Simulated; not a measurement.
# In2, PBE: a self-consistent calculation at fixed positions

Program: an electronic-structure code (development build), plane waves with its own PAW datasets. The cell is a known structure type with other elements put in, then strained and with its atoms displaced. It was generated, and needn't be a real material.

## Input

Lengths are in Å, energies in eV and positions fractional. Keys for the starting density, mixing and convergence are left out.

```yaml
crystal:
  lattice:
    - [0.019363, 2.882694, 2.899961]
    - [2.952702, 0.053318, 2.866006]
    - [3.056734, 2.952771, -0.050714]
  atoms:
    - { symbol: In, position: [0.994702, 0.000246, 0.97472] }
    - { symbol: In, position: [0.487653, 0.530712, 0.475275] }
kpoints:
  mp_grid: { grid: [5, 5, 5], shift: [0.5, 0.0, 0.0] }
magnetization:
  spin_polarized: false
scf:
  occupations: { method: fermi_dirac }
  lower_state_search: "off"
hamiltonian:
  pseudopotentials: { kind: paw }
  xc: pbe
basis:
  ecutwfc: 420
```

## Result

- Free energy: -11195.2961 eV per cell, -5597.6481 eV per atom (its zero depends on the PAW datasets)
- Energy extrapolated to zero smearing: -11195.2790 eV per cell
- Valence electrons: 26
- k-points at the start of the run: 63
- Spin: not polarised

Electrons near each atom are the smooth valence density's integral over a sphere (radii in Å: In 1.40). The spheres may overlap, only waves up to 11 Å⁻¹ are summed, and the values aren't ionic charges.

| Atom | Electrons |
|---|---|
| In 1 | 11.52 |
| In 2 | 11.52 |

Long-wave Fourier components of the smooth valence density, as its integral over the cell times exp(-iG·r), in electrons:

| h k l | d, Å | Re | Im |
|---|---|---|---|
| 0 0 1 | 3.469 | 0.00 | 0.03 |
| 1 1 1 | 3.391 | -0.14 | 1.25 |
| 1 0 0 | 3.361 | 0.02 | -0.37 |
| 0 1 0 | 3.311 | 0.15 | 1.56 |
| 0 1 1 | 2.992 | 14.9 | 0.89 |
| 1 1 0 | 2.907 | 14.6 | -0.61 |
| 1 0 1 | 2.889 | 14.2 | 3.06 |
| 1 1 2 | 2.123 | 9.86 | 2.75 |
| 1 0 -1 | 2.115 | 10.2 | -1.04 |
| 1 2 1 | 2.056 | 9.70 | 0.17 |
| 0 1 -1 | 2.054 | 9.45 | -2.46 |
| 2 1 1 | 2.044 | 9.59 | 1.65 |
| 1 -1 0 | 2.036 | 9.55 | 1.47 |
| 0 1 2 | 1.831 | -0.17 | 0.79 |

This state isn't known to be the ground state.
